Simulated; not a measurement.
# TeTb, ωPBEh: a self-consistent calculation at fixed positions

Program: an electronic-structure code (development build), plane waves with its own PAW datasets. The cell is a known structure type with other elements put in, at an estimated volume. It was generated, and needn't be a real material.

## Input

Lengths are in Å, energies in eV and positions fractional. Keys for the starting density, mixing and convergence are left out.

```yaml
crystal:
  lattice:
    - [0.0, 3.020783, 3.020783]
    - [3.020783, 0.0, 3.020783]
    - [3.020783, 3.020783, 0.0]
  atoms:
    - { symbol: Te, position: [0.5, 0.5, 0.5] }
    - { symbol: Tb, position: [0.0, 0.0, 0.0] }
kpoints:
  mp_grid: { grid: [3, 3, 3], shift: [0, 0, 0] }
magnetization:
  spin_polarized: false
scf:
  occupations: { method: fermi_dirac }
hamiltonian:
  pseudopotentials: { kind: paw }
  xc: wpbeh
basis:
  ecutwfc: 420
```

## Result

The hybrid ran on the mesh above. Its free energy and density were then corrected to a 5×5×5 mesh, by adding the change that a PBE run showed between the two meshes.

- Free energy: -16915.3754 eV per cell, -8457.6877 eV per atom (its zero depends on the PAW datasets)
- Valence electrons: 35
- Spin: not polarised

Electrons near each atom are the smooth valence density's integral over a sphere (radii in Å: Te 1.40, Tb 1.40). The spheres may overlap, only waves up to 11 Å⁻¹ are summed, and the values aren't ionic charges.

| Atom | Electrons |
|---|---|
| Te 1 | 14.38 |
| Tb 2 | 16.83 |

Long-wave Fourier components of the smooth valence density, as its integral over the cell times exp(-iG·r), in electrons:

| h k l | d, Å | Re | Im |
|---|---|---|---|
| 0 0 1 | 3.488 | 2.19 | 0.00 |
| 0 1 0 | 3.488 | 2.19 | 0.00 |
| 1 0 0 | 3.488 | 2.19 | 0.00 |
| 1 1 1 | 3.488 | 2.18 | 0.00 |
| 0 1 1 | 3.021 | 21.1 | 0.00 |
| 1 0 1 | 3.021 | 21.1 | 0.00 |
| 1 1 0 | 3.021 | 21.1 | 0.00 |
| 0 1 -1 | 2.136 | 14.8 | 0.00 |
| 1 0 -1 | 2.136 | 14.9 | 0.00 |
| 1 1 2 | 2.136 | 14.8 | 0.00 |
| 1 2 1 | 2.136 | 14.8 | 0.00 |
| 1 -1 0 | 2.136 | 14.8 | 0.00 |
| 2 1 1 | 2.136 | 14.8 | 0.00 |
| 0 1 2 | 1.822 | 1.56 | 0.00 |

A later search on this cell and these settings reached a lower state, so the state above isn't the ground state.
